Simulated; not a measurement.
# Pt4In2Sr4, r2SCAN with spin-orbit coupling: a self-consistent calculation at fixed positions

Program: an electronic-structure code (development build), plane waves with its own PAW datasets. The cell is strained, with displaced atoms. It was generated, and needn't be a real material.

## Input

Lengths are in Å, energies in eV and positions fractional. Keys for the starting density, mixing and convergence are left out.

```yaml
crystal:
  lattice:
    - [5.024133, 2.882404, 0.010821]
    - [5.094498, -3.003024, 0.080315]
    - [1.792483, 0.071573, -8.038033]
  atoms:
    - { symbol: Pt, position: [0.288774, 0.980774, 0.998902] }
    - { symbol: Pt, position: [0.022004, 0.727952, 0.482817] }
    - { symbol: Pt, position: [0.724032, 0.98602, 0.995023] }
    - { symbol: Pt, position: [0.005703, 0.265718, 0.479677] }
    - { symbol: In, position: [0.112052, 0.877374, 0.756225] }
    - { symbol: In, position: [0.863542, 0.113665, 0.234588] }
    - { symbol: Sr, position: [0.505545, 0.206785, 0.636342] }
    - { symbol: Sr, position: [0.805581, 0.489622, 0.853606] }
    - { symbol: Sr, position: [0.509917, 0.799656, 0.336519] }
    - { symbol: Sr, position: [0.208009, 0.477824, 0.151221] }
kpoints:
  mp_grid: { grid: [4, 4, 3], shift: [0.5, 0.0, 0.5] }
magnetization:
  noncollinear: true
  spin_orbit: true
scf:
  occupations: { method: fermi_dirac }
hamiltonian:
  pseudopotentials: { kind: paw_fr }
  xc: r2scan
basis:
  ecutwfc: 500
```

## Result

- Free energy: -75463.4315 eV per cell, -7546.3432 eV per atom (its zero depends on the PAW datasets)
- Energy extrapolated to zero smearing: -75463.3724 eV per cell
- Valence electrons: 138
- k-points at the start of the run: 24
- Spin: spinor wavefunctions, with every site's spin moment under 0.01 μB

Electrons near each atom are the smooth valence density's integral over a sphere (radii in Å: Pt 1.40, In 1.40, Sr 1.40). The spheres may overlap, only waves up to 11 Å⁻¹ are summed, and the values aren't ionic charges.

| Atom | Electrons |
|---|---|
| Pt 1 | 17.13 |
| Pt 2 | 17.03 |
| Pt 3 | 17.19 |
| Pt 4 | 17.01 |
| In 5 | 11.68 |
| In 6 | 11.73 |
| Sr 7 | 8.08 |
| Sr 8 | 8.08 |
| Sr 9 | 8.13 |
| Sr 10 | 8.12 |

Long-wave Fourier components of the smooth valence density, as its integral over the cell times exp(-iG·r), in electrons:

| h k l | d, Å | Re | Im |
|---|---|---|---|
| 0 0 1 | 8.052 | 1.95 | -4.32 |
| 0 1 0 | 5.120 | 31.7 | 1.96 |
| 1 0 0 | 4.995 | 28.6 | -0.74 |
| 1 1 0 | 4.947 | 4.03 | 1.96 |
| 1 1 1 | 4.673 | -2.44 | 0.12 |
| 1 0 1 | 4.505 | -19.8 | 1.59 |
| 0 1 1 | 4.504 | 18.9 | 3.07 |
| 0 1 -1 | 4.158 | 26.0 | 2.39 |
| 0 0 2 | 4.026 | 27.4 | 5.77 |
| 1 0 -1 | 4.025 | -25.3 | 3.96 |
| 1 1 -1 | 3.869 | -2.25 | -3.12 |
| 1 1 2 | 3.502 | -1.19 | -2.04 |
| 1 0 2 | 3.346 | 0.81 | 3.31 |
| 0 1 2 | 3.310 | 0.15 | 0.26 |

This state isn't known to be the ground state.
